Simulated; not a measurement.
# TmAu2Ge2, r2SCAN: a self-consistent calculation at fixed positions

Program: an electronic-structure code (development build), plane waves with its own PAW datasets. The cell is a known structure type with other elements put in, then strained and with its atoms displaced. It was generated, and needn't be a real material.

## Input

Lengths are in Å, energies in eV and positions fractional. Keys for the starting density, mixing and convergence are left out.

```yaml
crystal:
  lattice:
    - [-0.027879, 4.305216, 0.001673]
    - [4.264283, -0.027879, -0.023658]
    - [2.146726, 2.136652, -5.135622]
  atoms:
    - { symbol: Tm, position: [0.040362, 0.044398, 0.964935] }
    - { symbol: Au, position: [0.712468, 0.240817, 0.50855] }
    - { symbol: Au, position: [0.258391, 0.76879, 0.479923] }
    - { symbol: Ge, position: [0.433338, 0.353436, 0.24254] }
    - { symbol: Ge, position: [0.62282, 0.656596, 0.709676] }
kpoints:
  mp_grid: { grid: [5, 5, 4], shift: [0.5, 0.0, 0.5] }
magnetization:
  spin_polarized: false
scf:
  occupations: { method: fermi_dirac }
  lower_state_search: standard
hamiltonian:
  pseudopotentials: { kind: paw }
  xc: r2scan
basis:
  ecutwfc: 500
```

## Result

- Free energy: -47855.3618 eV per cell, -9571.0724 eV per atom (its zero depends on the PAW datasets)
- Energy extrapolated to zero smearing: -47855.2023 eV per cell
- Valence electrons: 89
- k-points at the start of the run: 50
- Spin: not polarised

Electrons near each atom are the smooth valence density's integral over a sphere (radii in Å: Tm 1.40, Au 1.40, Ge 1.40). The spheres may overlap, only waves up to 11 Å⁻¹ are summed, and the values aren't ionic charges.

| Atom | Electrons |
|---|---|
| Tm 1 | 20.85 |
| Au 2 | 18.34 |
| Au 3 | 18.26 |
| Ge 4 | 13.51 |
| Ge 5 | 13.57 |

Long-wave Fourier components of the smooth valence density, as its integral over the cell times exp(-iG·r), in electrons:

| h k l | d, Å | Re | Im |
|---|---|---|---|
| 0 0 1 | 5.124 | -14.9 | 2.79 |
| 1 0 0 | 3.970 | -4.72 | -1.72 |
| 1 0 1 | 3.968 | 9.06 | -0.13 |
| 0 1 1 | 3.952 | 1.52 | -3.04 |
| 0 1 0 | 3.921 | 6.94 | -4.64 |
| 1 -1 0 | 3.049 | 10.4 | -5.15 |
| 1 1 1 | 3.010 | 11.0 | -8.28 |
| 0 1 2 | 2.681 | 25.4 | 5.81 |
| 1 0 -1 | 2.677 | 28.9 | -10.2 |
| 1 0 2 | 2.675 | 31.8 | 4.94 |
| 0 1 -1 | 2.652 | 24.5 | -9.60 |
| 1 -1 -1 | 2.630 | 38.9 | -2.37 |
| 1 -1 1 | 2.611 | 26.3 | 6.73 |
| 1 1 2 | 2.604 | 30.5 | 1.03 |

This state isn't known to be the ground state.
